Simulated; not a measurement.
# B4Ir4Eu, RPBE: a self-consistent calculation at fixed positions

Program: an electronic-structure code (development build), plane waves with its own PAW datasets. The cell is a crystal's, with a point defect. It was generated, and needn't be a real material.

## Input

Lengths are in Å, energies in eV and positions fractional. Keys for the starting density, mixing and convergence are left out.

```yaml
crystal:
  lattice:
    - [-0.014676, 4.403887, 2.955914]
    - [-0.091301, -4.424008, 2.987172]
    - [5.311568, 0.053823, -3.065573]
  atoms:
    - { symbol: B, position: [0.71691, 0.796079, 0.255758] }
    - { symbol: B, position: [0.053543, 0.452401, 0.252599] }
    - { symbol: B, position: [0.3083, 0.198425, 0.748797] }
    - { symbol: B, position: [0.962411, 0.542718, 0.743316] }
    - { symbol: Ir, position: [0.733957, 0.493594, 0.005291] }
    - { symbol: Ir, position: [0.020184, 0.764164, 0.529011] }
    - { symbol: Ir, position: [0.259781, 0.522798, 0.021043] }
    - { symbol: Ir, position: [0.003377, 0.25479, 0.487592] }
    - { symbol: Eu, position: [0.641998, 0.883113, 0.767969] }
kpoints:
  mp_grid: { grid: [4, 4, 4], shift: [0.5, 0.0, 0.0] }
magnetization:
  spin_polarized: false
scf:
  occupations: { method: fermi_dirac }
  lower_state_search: "off"
hamiltonian:
  pseudopotentials: { kind: paw }
  xc: rpbe
basis:
  ecutwfc: 420
```

## Result

- Free energy: -57196.4473 eV per cell, -6355.1608 eV per atom (its zero depends on the PAW datasets)
- Energy extrapolated to zero smearing: -57196.0036 eV per cell
- Valence electrons: 97
- k-points at the start of the run: 32
- Spin: not polarised

Electrons near each atom are the smooth valence density's integral over a sphere (radii in Å: B 1.15, Ir 1.40, Eu 1.40). The spheres may overlap, only waves up to 11 Å⁻¹ are summed, and the values aren't ionic charges.

| Atom | Electrons |
|---|---|
| B 1 | 3.60 |
| B 2 | 3.39 |
| B 3 | 3.48 |
| B 4 | 3.43 |
| Ir 5 | 16.69 |
| Ir 6 | 16.69 |
| Ir 7 | 16.49 |
| Ir 8 | 16.56 |
| Eu 9 | 14.77 |

Long-wave Fourier components of the smooth valence density, as its integral over the cell times exp(-iG·r), in electrons:

| h k l | d, Å | Re | Im |
|---|---|---|---|
| 0 0 1 | 5.255 | 1.47 | 12.6 |
| 0 1 -1 | 4.542 | -17.0 | -9.37 |
| 1 0 -1 | 4.486 | -21.1 | 9.63 |
| 1 0 0 | 4.417 | 18.8 | 7.62 |
| 1 -1 0 | 4.413 | -0.26 | 12.3 |
| 0 1 0 | 4.407 | -18.6 | 9.60 |
| 1 -1 1 | 3.408 | -2.51 | 1.25 |
| 1 -1 -1 | 3.352 | 3.30 | 0.56 |
| 1 1 -1 | 2.970 | 3.86 | 9.42 |
| 0 1 -2 | 2.913 | -27.2 | -10.1 |
| 1 0 -2 | 2.880 | 24.6 | -4.86 |
| 1 0 1 | 2.826 | -26.7 | -2.50 |
| 0 1 1 | 2.807 | -24.7 | 10.1 |
| 0 0 2 | 2.628 | 20.7 | -2.68 |

This state isn't known to be the ground state.
